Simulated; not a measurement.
# Fe4Te2O10, PBE +U: a self-consistent calculation at fixed positions

Program: an electronic-structure code (development build), plane waves with its own PAW datasets. The cell is a known structure type with other elements put in, then strained and with its atoms displaced. It was generated, and needn't be a real material.

## Input

Lengths are in Å, energies in eV and positions fractional. Keys for the starting density, mixing and convergence are left out.

```yaml
crystal:
  lattice:
    - [-0.035875, 5.830693, 0.005244]
    - [5.826864, -0.035875, 0.029604]
    - [2.860939, 2.891288, -6.745961]
  atoms:
    - { symbol: Fe, position: [0.506305, 0.505733, 0.989623] }
    - { symbol: Fe, position: [0.506699, 0.994507, 0.510472] }
    - { symbol: Fe, position: [0.001235, 0.49193, 0.004287] }
    - { symbol: Fe, position: [0.499367, 0.509311, 0.501236] }
    - { symbol: Te, position: [0.890936, 0.127161, 0.74913] }
    - { symbol: Te, position: [0.119618, 0.874767, 0.241735] }
    - { symbol: O, position: [0.286058, 0.80157, 0.389009] }
    - { symbol: O, position: [0.814517, 0.809979, 0.887102] }
    - { symbol: O, position: [0.819009, 0.816836, 0.368099] }
    - { symbol: O, position: [0.803073, 0.299792, 0.88885] }
    - { symbol: O, position: [0.718539, 0.209892, 0.600557] }
    - { symbol: O, position: [0.202118, 0.707716, 0.106151] }
    - { symbol: O, position: [0.193967, 0.187011, 0.613009] }
    - { symbol: O, position: [0.203419, 0.198079, 0.102575] }
    - { symbol: O, position: [0.616526, 0.373774, 0.257416] }
    - { symbol: O, position: [0.365542, 0.625414, 0.754653] }
kpoints:
  mp_grid: { grid: [4, 4, 3], shift: [0.5, 0.5, 0.5] }
magnetization:
  spin_polarized: false
scf:
  occupations: { method: fermi_dirac }
  lower_state_search: "off"
hamiltonian:
  pseudopotentials: { kind: paw }
  xc: pbe
  hubbard:
    projectors: all-electron-ortho-atomic
    sites: [{ species: Fe, l: d, u_eff: 2.64 }]
basis:
  ecutwfc: 420
```

## Result

- Free energy: -37527.1313 eV per cell, -2345.4457 eV per atom (its zero depends on the PAW datasets)
- Energy extrapolated to zero smearing: -37527.1262 eV per cell
- Valence electrons: 156
- k-points at the start of the run: 24
- Spin: not polarised

Electrons near each atom are the smooth valence density's integral over a sphere (radii in Å: Fe 1.40, Te 1.40, O 0.95). The spheres may overlap, only waves up to 11 Å⁻¹ are summed, and the values aren't ionic charges.

| Atom | Electrons |
|---|---|
| Fe 1 | 15.14 |
| Fe 2 | 15.09 |
| Fe 3 | 15.16 |
| Fe 4 | 15.10 |
| Te 5 | 16.77 |
| Te 6 | 17.09 |
| O 7 | 5.84 |
| O 8 | 5.83 |
| O 9 | 5.97 |
| O 10 | 5.87 |
| O 11 | 5.80 |
| O 12 | 5.95 |
| O 13 | 5.93 |
| O 14 | 5.80 |
| O 15 | 5.48 |
| O 16 | 5.52 |

Eigenvalues of the Hubbard occupation matrices (for one spin):

- Fe 1 3d: 0.09 0.19 0.99 0.99 0.99
- Fe 2 3d: 0.09 0.20 0.99 0.99 1.00
- Fe 3 3d: 0.10 0.19 0.99 0.99 0.99
- Fe 4 3d: 0.09 0.20 0.99 0.99 1.00

Long-wave Fourier components of the smooth valence density, as its integral over the cell times exp(-iG·r), in electrons:

| h k l | d, Å | Re | Im |
|---|---|---|---|
| 0 0 1 | 6.763 | 1.12 | 1.27 |
| 0 1 0 | 5.371 | -9.93 | 0.78 |
| 1 0 0 | 5.358 | -7.72 | -0.51 |
| 1 0 1 | 5.351 | 11.4 | -2.10 |
| 0 1 1 | 5.331 | -8.84 | -0.42 |
| 1 -1 0 | 4.147 | 1.28 | 1.56 |
| 1 1 1 | 4.096 | 2.16 | 0.00 |
| 0 1 -1 | 3.583 | -48.5 | 0.24 |
| 1 0 -1 | 3.570 | 46.8 | -0.02 |
| 1 0 2 | 3.563 | -50.5 | -0.59 |
| 0 1 2 | 3.548 | -48.0 | -4.08 |
| 1 -1 1 | 3.545 | -30.4 | -0.78 |
| 1 -1 -1 | 3.526 | 31.6 | -1.58 |
| 1 1 0 | 3.517 | 32.6 | -2.03 |

This state isn't known to be the ground state.
